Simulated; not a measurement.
# Cd2Au2S4Cs2, a composed functional: a self-consistent calculation at fixed positions

Program: an electronic-structure code (development build), plane waves with its own PAW datasets. The cell is strained, with displaced atoms. It was generated, and needn't be a real material.

## Input

Lengths are in Å, energies in eV and positions fractional. Keys for the starting density, mixing and convergence are left out.

```yaml
crystal:
  lattice:
    - [6.833204, 0.026943, -0.004141]
    - [3.387841, -7.109759, 0.092508]
    - [0.003797, 0.081246, -6.034098]
  atoms:
    - { symbol: Cd, position: [0.772364, 0.987241, 0.499059] }
    - { symbol: Cd, position: [0.258424, 0.008146, 0.515416] }
    - { symbol: Au, position: [0.518643, 0.995644, 0.024122] }
    - { symbol: Au, position: [0.994529, 0.987778, 0.007071] }
    - { symbol: S, position: [0.606942, 0.782328, 0.722906] }
    - { symbol: S, position: [0.899202, 0.210519, 0.705948] }
    - { symbol: S, position: [0.38339, 0.22802, 0.288855] }
    - { symbol: S, position: [0.111308, 0.7871, 0.278295] }
    - { symbol: Cs, position: [0.243846, 0.519404, 0.774545] }
    - { symbol: Cs, position: [0.759016, 0.486743, 0.235804] }
kpoints:
  mp_grid: { grid: [3, 3, 3], shift: [0.5, 0.5, 0.5] }
magnetization:
  spin_polarized: false
scf:
  occupations: { method: gaussian, width: 0.0935 }
  lower_state_search: "off"
hamiltonian:
  pseudopotentials: { kind: paw }
  xc:
    exchange: { pbe: { weight: 1.0, kappa: 1.259, mu: 0.1563 } }
    correlation: { pbe: { weight: 1.0, beta: 0.0798 } }
basis:
  ecutwfc: 420
```

## Result

- Free energy: -57268.8382 eV per cell, -5726.8838 eV per atom (its zero depends on the PAW datasets)
- Energy extrapolated to zero smearing: -57268.8382 eV per cell
- Valence electrons: 120
- k-points at the start of the run: 14
- Spin: not polarised

Electrons near each atom are the smooth valence density's integral over a sphere (radii in Å: Cd 1.40, Au 1.40, S 1.32, Cs 1.40). The spheres may overlap, only waves up to 11 Å⁻¹ are summed, and the values aren't ionic charges.

| Atom | Electrons |
|---|---|
| Cd 1 | 18.66 |
| Cd 2 | 18.68 |
| Au 3 | 17.95 |
| Au 4 | 17.96 |
| S 5 | 5.33 |
| S 6 | 5.32 |
| S 7 | 5.36 |
| S 8 | 5.47 |
| Cs 9 | 6.70 |
| Cs 10 | 6.69 |

Long-wave Fourier components of the smooth valence density, as its integral over the cell times exp(-iG·r), in electrons:

| h k l | d, Å | Re | Im |
|---|---|---|---|
| 0 1 0 | 7.121 | 61.4 | 2.55 |
| 1 0 0 | 6.180 | 2.51 | 1.88 |
| 1 1 0 | 6.142 | 0.10 | 3.22 |
| 0 0 1 | 6.032 | -5.02 | -1.75 |
| 0 1 -1 | 4.665 | -3.53 | 3.02 |
| 0 1 1 | 4.543 | -5.66 | 0.79 |
| 1 0 1 | 4.344 | 0.53 | 3.25 |
| 1 1 -1 | 4.327 | -1.30 | 1.79 |
| 1 0 -1 | 4.290 | -3.04 | 0.71 |
| 1 1 1 | 4.281 | 2.78 | 4.67 |
| 1 -1 0 | 3.913 | 2.86 | 1.38 |
| 1 2 0 | 3.884 | -3.64 | 3.66 |
| 0 2 0 | 3.561 | 51.3 | 3.66 |
| 2 1 0 | 3.417 | 17.2 | 3.91 |

This state isn't known to be the ground state.
